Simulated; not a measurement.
# Er3Co9, PBE: a self-consistent calculation at fixed positions

Program: an electronic-structure code (development build), plane waves with its own PAW datasets. The cell is disordered. It was generated, and needn't be a real material.

## Input

Lengths are in Å, energies in eV and positions fractional. Keys for the starting density, mixing and convergence are left out.

```yaml
crystal:
  lattice:
    - [5.465959, 0.637488, 1.62173]
    - [-1.059596, 5.402877, -0.924548]
    - [-0.254611, 0.60597, 6.198382]
  atoms:
    - { symbol: Er, position: [0.327432, 0.492579, 0.868031] }
    - { symbol: Er, position: [0.933456, 0.277199, 0.233154] }
    - { symbol: Co, position: [0.999734, 0.753235, 0.142053] }
    - { symbol: Co, position: [0.582722, 0.193485, 0.017262] }
    - { symbol: Co, position: [0.020656, 0.015087, 0.852775] }
    - { symbol: Co, position: [0.424405, 0.947503, 0.763402] }
    - { symbol: Co, position: [0.407193, 0.467864, 0.374895] }
    - { symbol: Co, position: [0.776915, 0.888245, 0.487927] }
    - { symbol: Co, position: [0.882376, 0.557074, 0.839385] }
    - { symbol: Co, position: [0.693539, 0.270766, 0.642531] }
    - { symbol: Co, position: [0.605215, 0.748097, 0.110206] }
    - { symbol: Er, position: [0.274006, 0.9895, 0.395384] }
kpoints:
  mp_grid: { grid: [3, 3, 3], shift: [0.5, 0.5, 0.5] }
magnetization:
  spin_polarized: false
scf:
  occupations: { method: fermi_dirac }
  lower_state_search: "off"
hamiltonian:
  pseudopotentials: { kind: paw }
  xc: pbe
basis:
  ecutwfc: 420
```

## Result

- Free energy: -82386.6843 eV per cell, -6865.5570 eV per atom (its zero depends on the PAW datasets)
- Energy extrapolated to zero smearing: -82385.5367 eV per cell
- Valence electrons: 219
- k-points at the start of the run: 14
- Spin: not polarised

Electrons near each atom are the smooth valence density's integral over a sphere (radii in Å: Er 1.40, Co 1.39). The spheres may overlap, only waves up to 11 Å⁻¹ are summed, and the values aren't ionic charges.

| Atom | Electrons |
|---|---|
| Er 1 | 20.33 |
| Er 2 | 20.30 |
| Co 3 | 16.86 |
| Co 4 | 16.76 |
| Co 5 | 16.58 |
| Co 6 | 16.85 |
| Co 7 | 16.37 |
| Co 8 | 16.60 |
| Co 9 | 16.72 |
| Co 10 | 16.87 |
| Co 11 | 16.71 |
| Er 12 | 20.23 |

Long-wave Fourier components of the smooth valence density, as its integral over the cell times exp(-iG·r), in electrons:

| h k l | d, Å | Re | Im |
|---|---|---|---|
| 0 0 1 | 6.027 | 19.9 | 0.53 |
| 0 1 0 | 5.539 | 12.4 | -1.50 |
| 1 0 0 | 5.518 | -7.16 | 11.8 |
| 1 0 1 | 4.689 | 7.88 | -6.69 |
| 0 1 -1 | 4.149 | -23.1 | 7.11 |
| 1 -1 0 | 4.139 | -1.08 | -7.50 |
| 0 1 1 | 4.011 | -12.3 | 7.67 |
| 1 -1 1 | 3.808 | 6.35 | -15.7 |
| 1 1 0 | 3.714 | 11.1 | 5.69 |
| 1 0 -1 | 3.645 | 9.17 | 14.0 |
| 1 1 1 | 3.387 | -14.1 | 9.61 |
| 1 -1 -1 | 3.119 | -14.3 | 12.5 |
| 0 0 2 | 3.014 | -11.5 | 25.9 |
| 1 1 -1 | 2.976 | 2.23 | 6.32 |

This state isn't known to be the ground state.
